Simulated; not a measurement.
# O6Ba2Cr2, r2SCAN: a self-consistent calculation at fixed positions

Program: an electronic-structure code (development build), plane waves with its own PAW datasets. The cell is a known structure type with other elements put in, at an estimated volume. It was generated, and needn't be a real material.

## Input

Lengths are in Å, energies in eV and positions fractional. Keys for the starting density, mixing and convergence are left out.

```yaml
crystal:
  lattice:
    - [4.14539101, 4.14539101, 0.0]
    - [4.14539101, -4.14539101, 0.0]
    - [0.0, 0.0, 4.14539101]
  atoms:
    - { symbol: O, position: [0.25, 0.75, 0.5] }
    - { symbol: O, position: [0.75, 0.25, 0.5] }
    - { symbol: O, position: [0.25, 0.25, 0.5] }
    - { symbol: O, position: [0.75, 0.75, 0.5] }
    - { symbol: O, position: [0.0, 0.5, 0.0] }
    - { symbol: O, position: [0.5, 0.0, 0.0] }
    - { symbol: Ba, position: [0.0, 0.0, 0.0] }
    - { symbol: Ba, position: [0.5, 0.5, 0.0] }
    - { symbol: Cr, position: [0.0, 0.5, 0.5], spin: 3.0 }
    - { symbol: Cr, position: [0.5, 0.0, 0.5], spin: 3.0 }
kpoints:
  mp_grid: { grid: [3, 3, 4], shift: [0.5, 0.5, 0.5] }
magnetization:
  spin_polarized: true
scf:
  occupations: { method: fermi_dirac, width: 0.0101 }
hamiltonian:
  pseudopotentials: { kind: paw }
  xc: r2scan
basis:
  ecutwfc: 500
```

## Result

- Free energy: -22114.3145 eV per cell, -2211.4314 eV per atom (its zero depends on the PAW datasets)
- Energy extrapolated to zero smearing: -22114.3134 eV per cell
- Valence electrons: 84
- k-points at the start of the run: 18 (the crystal's symmetry wasn't imposed)
- Spin: collinear
- Total spin moment of the cell: about 4.0 μB

Electrons near each atom are the smooth valence density's integral over a sphere (radii in Å: O 0.95, Ba 1.40, Cr 1.40). The spheres may overlap, only waves up to 11 Å⁻¹ are summed, and the values aren't ionic charges. The spin moments are the program's own, from other spheres that don't overlap.

| Atom | Electrons | Spin moment, μB |
|---|---|---|
| O 1 | 5.62 | -0.10 |
| O 2 | 5.62 | -0.10 |
| O 3 | 5.62 | -0.10 |
| O 4 | 5.62 | -0.10 |
| O 5 | 5.61 | -0.13 |
| O 6 | 5.61 | -0.13 |
| Ba 7 | 7.35 | -0.01 |
| Ba 8 | 7.35 | -0.01 |
| Cr 9 | 13.35 | 2.04 |
| Cr 10 | 13.35 | 2.04 |

Long-wave Fourier components of the smooth valence density, as the integral over the cell of the density times exp(-iG·r), in electrons:

| h k l | d, Å | Re | Im |
|---|---|---|---|
| 0 0 1 | 4.145 | -21.3 | 0.00 |
| 1 1 0 | 4.145 | -21.2 | 0.00 |
| 1 -1 0 | 4.145 | -21.2 | 0.00 |
| 0 2 0 | 2.931 | 15.6 | 0.00 |
| 1 1 1 | 2.931 | 15.7 | 0.00 |
| 1 1 -1 | 2.931 | 15.6 | 0.00 |
| 1 -1 1 | 2.931 | 15.7 | 0.00 |
| 1 -1 -1 | 2.931 | 15.6 | 0.00 |
| 2 0 0 | 2.931 | 15.7 | 0.00 |
| 0 2 1 | 2.393 | 10.9 | 0.00 |
| 0 2 -1 | 2.393 | 10.9 | 0.00 |
| 2 0 1 | 2.393 | 10.9 | 0.00 |
| 2 0 -1 | 2.393 | 10.9 | 0.00 |
| 0 0 2 | 2.073 | 34.8 | 0.00 |

This state isn't known to be the ground state.
